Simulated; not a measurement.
# Hg4P2In6, revPBE: a self-consistent calculation at fixed positions

Program: an electronic-structure code (development build), plane waves with its own PAW datasets. The cell is a known structure type with other elements put in, at an estimated volume. It was generated, and needn't be a real material.

## Input

Lengths are in Å, energies in eV and positions fractional. Keys for the starting density, mixing and convergence are left out.

```yaml
crystal:
  lattice:
    - [6.497552, 0.0, 0.0]
    - [0.0, 11.533754, 0.0]
    - [0.0, 0.0, 4.088506]
  atoms:
    - { symbol: Hg, position: [0.1907, 0.5528, 0.0] }
    - { symbol: Hg, position: [0.8093, 0.4472, 0.0] }
    - { symbol: Hg, position: [0.8093, 0.0528, 0.0] }
    - { symbol: Hg, position: [0.1907, 0.9472, 0.0] }
    - { symbol: P, position: [0.4452, 0.25, 0.4991] }
    - { symbol: P, position: [0.5548, 0.75, 0.4991] }
    - { symbol: In, position: [0.501, 0.13, 0.878] }
    - { symbol: In, position: [0.499, 0.87, 0.878] }
    - { symbol: In, position: [0.499, 0.63, 0.878] }
    - { symbol: In, position: [0.501, 0.37, 0.878] }
    - { symbol: In, position: [0.734, 0.25, 0.438] }
    - { symbol: In, position: [0.266, 0.75, 0.438] }
kpoints:
  mp_grid: { grid: [3, 2, 5], shift: [0.0, 0.5, 0.5] }
magnetization:
  spin_polarized: false
scf:
  occupations: { method: fermi_dirac }
  lower_state_search: "off"
hamiltonian:
  pseudopotentials: { kind: paw }
  xc: revpbe
basis:
  ecutwfc: 420
```

## Result

- Free energy: -90407.5072 eV per cell, -7533.9589 eV per atom (its zero depends on the PAW datasets)
- Energy extrapolated to zero smearing: -90407.4111 eV per cell
- Valence electrons: 168
- k-points at the start of the run: 6
- Spin: not polarised

Electrons near each atom are the smooth valence density's integral over a sphere (radii in Å: Hg 1.40, P 1.39, In 1.40). The spheres may overlap, only waves up to 11 Å⁻¹ are summed, and the values aren't ionic charges.

| Atom | Electrons |
|---|---|
| Hg 1 | 18.87 |
| Hg 2 | 18.87 |
| Hg 3 | 18.87 |
| Hg 4 | 18.87 |
| P 5 | 6.19 |
| P 6 | 6.19 |
| In 7 | 12.27 |
| In 8 | 12.27 |
| In 9 | 12.27 |
| In 10 | 12.27 |
| In 11 | 12.24 |
| In 12 | 12.24 |

Long-wave Fourier components of the smooth valence density, as its integral over the cell times exp(-iG·r), in electrons:

| h k l | d, Å | Re | Im |
|---|---|---|---|
| 1 0 0 | 6.498 | -28.8 | 0.00 |
| 0 2 0 | 5.767 | 22.3 | 0.00 |
| 1 1 0 | 5.661 | 40.2 | 0.00 |
| 1 -1 0 | 5.661 | -40.2 | 0.00 |
| 1 2 0 | 4.313 | 28.2 | 0.00 |
| 1 -2 0 | 4.313 | 28.2 | 0.00 |
| 0 0 1 | 4.088 | 64.9 | 18.9 |
| 1 0 1 | 3.460 | 1.75 | -22.8 |
| 1 0 -1 | 3.460 | 1.75 | 22.8 |
| 0 2 1 | 3.335 | 61.1 | 4.86 |
| 0 2 -1 | 3.335 | 61.1 | -4.86 |
| 1 1 1 | 3.314 | 3.04 | -6.06 |
| 1 1 -1 | 3.314 | 3.04 | 6.06 |
| 1 -1 1 | 3.314 | -3.04 | 6.06 |

This state isn't known to be the ground state.
